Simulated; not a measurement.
# CoF6Pt, PBE +U: a self-consistent calculation at fixed positions

Program: an electronic-structure code (development build), plane waves with its own PAW datasets. The cell is a known structure type with other elements put in, then strained and with its atoms displaced. It was generated, and needn't be a real material.

## Input

Lengths are in Å, energies in eV and positions fractional. Keys for the starting density, mixing and convergence are left out.

```yaml
crystal:
  lattice:
    - [4.849248, 0.005719, -0.045421]
    - [-2.419671, 4.274688, 0.021483]
    - [-2.464985, 1.421678, 4.602164]
  atoms:
    - { symbol: Co, position: [0.502485, 0.518454, 0.494406] }
    - { symbol: F, position: [0.252174, 0.127178, 0.754353] }
    - { symbol: F, position: [0.885104, 0.367815, 0.758632] }
    - { symbol: F, position: [0.632006, 0.760599, 0.758427] }
    - { symbol: F, position: [0.76199, 0.888255, 0.246979] }
    - { symbol: F, position: [0.119659, 0.631609, 0.247283] }
    - { symbol: F, position: [0.36934, 0.238225, 0.246808] }
    - { symbol: Pt, position: [0.007911, 0.003885, 0.017277] }
kpoints:
  mp_grid: { grid: [5, 5, 4], shift: [0.5, 0.5, 0.0] }
magnetization:
  spin_polarized: true
scf:
  occupations: { method: fermi_dirac, width: 0.0628 }
hamiltonian:
  pseudopotentials: { kind: paw }
  xc: pbe
  hubbard:
    projectors: atomic
    sites: [{ species: Co, l: d, u: 1.86, j: 0.48 }]
basis:
  ecutwfc: 420
```

## Result

- Free energy: -22493.4852 eV per cell, -2811.6856 eV per atom (its zero depends on the PAW datasets)
- Energy extrapolated to zero smearing: -22493.4852 eV per cell
- Valence electrons: 77
- k-points at the start of the run: 51
- Spin: collinear
- Total spin moment of the cell: about 3.0 μB

Electrons near each atom are the smooth valence density's integral over a sphere (radii in Å: Co 1.39, F 0.96, Pt 1.40). The spheres may overlap, only waves up to 11 Å⁻¹ are summed, and the values aren't ionic charges. The spin moments are the program's own, from other spheres that don't overlap.

| Atom | Electrons | Spin moment, μB |
|---|---|---|
| Co 1 | 16.86 | 2.47 |
| F 2 | 6.74 | 0.04 |
| F 3 | 6.79 | 0.03 |
| F 4 | 6.76 | 0.04 |
| F 5 | 6.82 | 0.03 |
| F 6 | 6.82 | 0.05 |
| F 7 | 6.84 | 0.03 |
| Pt 8 | 18.30 | 0.04 |

Eigenvalues of the Hubbard occupation matrices (spin up; spin down):

- Co 1 3d: 0.98 0.98 1.00 1.00 1.00; 0.10 0.18 0.19 0.98 0.98

Long-wave Fourier components of the smooth valence density, as the integral over the cell of the density times exp(-iG·r), in electrons:

| h k l | d, Å | Re | Im |
|---|---|---|---|
| 0 0 1 | 4.579 | 0.58 | -1.94 |
| 0 1 0 | 4.085 | 0.79 | 0.84 |
| 1 -1 -1 | 4.047 | 0.53 | 0.16 |
| 1 0 0 | 4.018 | 0.22 | -0.55 |
| 0 1 1 | 3.630 | 30.3 | -3.11 |
| 1 0 -1 | 3.624 | 30.3 | 0.65 |
| 1 -1 0 | 3.567 | 29.9 | 1.20 |
| 1 -1 -2 | 2.683 | 17.3 | 2.13 |
| 0 1 -1 | 2.679 | 16.7 | -0.61 |
| 1 0 1 | 2.643 | 16.8 | -1.36 |
| 1 1 0 | 2.461 | 5.83 | -1.50 |
| 1 -2 -1 | 2.456 | 6.16 | 2.91 |
| 2 -1 -1 | 2.424 | 6.25 | 1.16 |
| 1 0 -2 | 2.320 | -3.12 | 2.36 |

This state isn't known to be the ground state.
